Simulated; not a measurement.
# MnO2H2, a composed functional: a self-consistent calculation at fixed positions

Program: an electronic-structure code (development build), plane waves with its own PAW datasets. The cell is strained, with displaced atoms. It was generated, and needn't be a real material.

## Input

Lengths are in Å, energies in eV and positions fractional. Keys for the starting density, mixing and convergence are left out.

```yaml
crystal:
  lattice:
    - [1.551314, 2.786046, 0.000128]
    - [-1.650536, 2.843331, 0.016039]
    - [-0.021932, 0.012867, 4.444352]
  atoms:
    - { symbol: Mn, position: [0.990997, 0.995235, 0.993659], spin: 4.5 }
    - { symbol: O, position: [0.321915, 0.338237, 0.233267] }
    - { symbol: O, position: [0.674994, 0.670178, 0.780161] }
    - { symbol: H, position: [0.338157, 0.346137, 0.436414] }
    - { symbol: H, position: [0.668041, 0.66885, 0.553908] }
kpoints:
  mp_grid: { grid: [4, 4, 2], shift: [0, 0, 0] }
magnetization:
  spin_polarized: true
scf:
  occupations: { method: fermi_dirac, width: 0.0129 }
hamiltonian:
  pseudopotentials: { kind: paw }
  xc:
    exchange: pbe
    correlation: pbe
    exx: { coeff: 0.478, omega: 0.159 }
basis:
  ecutwfc: 420
```

## Result

The hybrid ran on the mesh above. Its free energy and density were then corrected to a 7×6×4 mesh, by adding the change that a PBE run showed between the two meshes.

- Free energy: -5066.4572 eV per cell, -1013.2914 eV per atom (its zero depends on the PAW datasets)
- Valence electrons: 29
- k-points at the start of the run: 20
- Spin: collinear
- Total spin moment of the cell: about 5.0 μB

Electrons near each atom are the smooth valence density's integral over a sphere (radii in Å: Mn 1.40, O 0.95, H 0.66). The spheres may overlap, only waves up to 11 Å⁻¹ are summed, and the values aren't ionic charges. The spin moments are the program's own, from other spheres that don't overlap.

| Atom | Electrons | Spin moment, μB |
|---|---|---|
| Mn 1 | 14.39 | 4.21 |
| O 2 | 6.02 | 0.03 |
| O 3 | 5.95 | 0.04 |
| H 4 | 1.25 | 0.00 |
| H 5 | 0.97 | 0.00 |

Long-wave Fourier components of the smooth valence density, as its integral over the cell times exp(-iG·r), in electrons:

| h k l | d, Å | Re | Im |
|---|---|---|---|
| 0 0 1 | 4.444 | 12.6 | 0.36 |
| 0 1 0 | 2.825 | 5.07 | 0.42 |
| 1 1 0 | 2.813 | 4.70 | 0.99 |
| 1 0 0 | 2.740 | 5.52 | 0.50 |
| 0 1 1 | 2.397 | 1.99 | 1.13 |
| 1 1 1 | 2.383 | 15.2 | 0.77 |
| 0 1 -1 | 2.372 | 15.5 | -0.05 |
| 1 1 -1 | 2.371 | 2.11 | 0.22 |
| 1 0 -1 | 2.338 | 15.6 | 0.44 |
| 1 0 1 | 2.327 | 1.79 | 1.10 |
| 0 0 2 | 2.222 | 2.10 | 1.29 |
| 0 1 2 | 1.756 | 7.96 | 0.60 |
| 1 1 2 | 1.748 | 9.82 | 0.71 |
| 1 1 -2 | 1.739 | 8.19 | 0.12 |

This state isn't known to be the ground state.
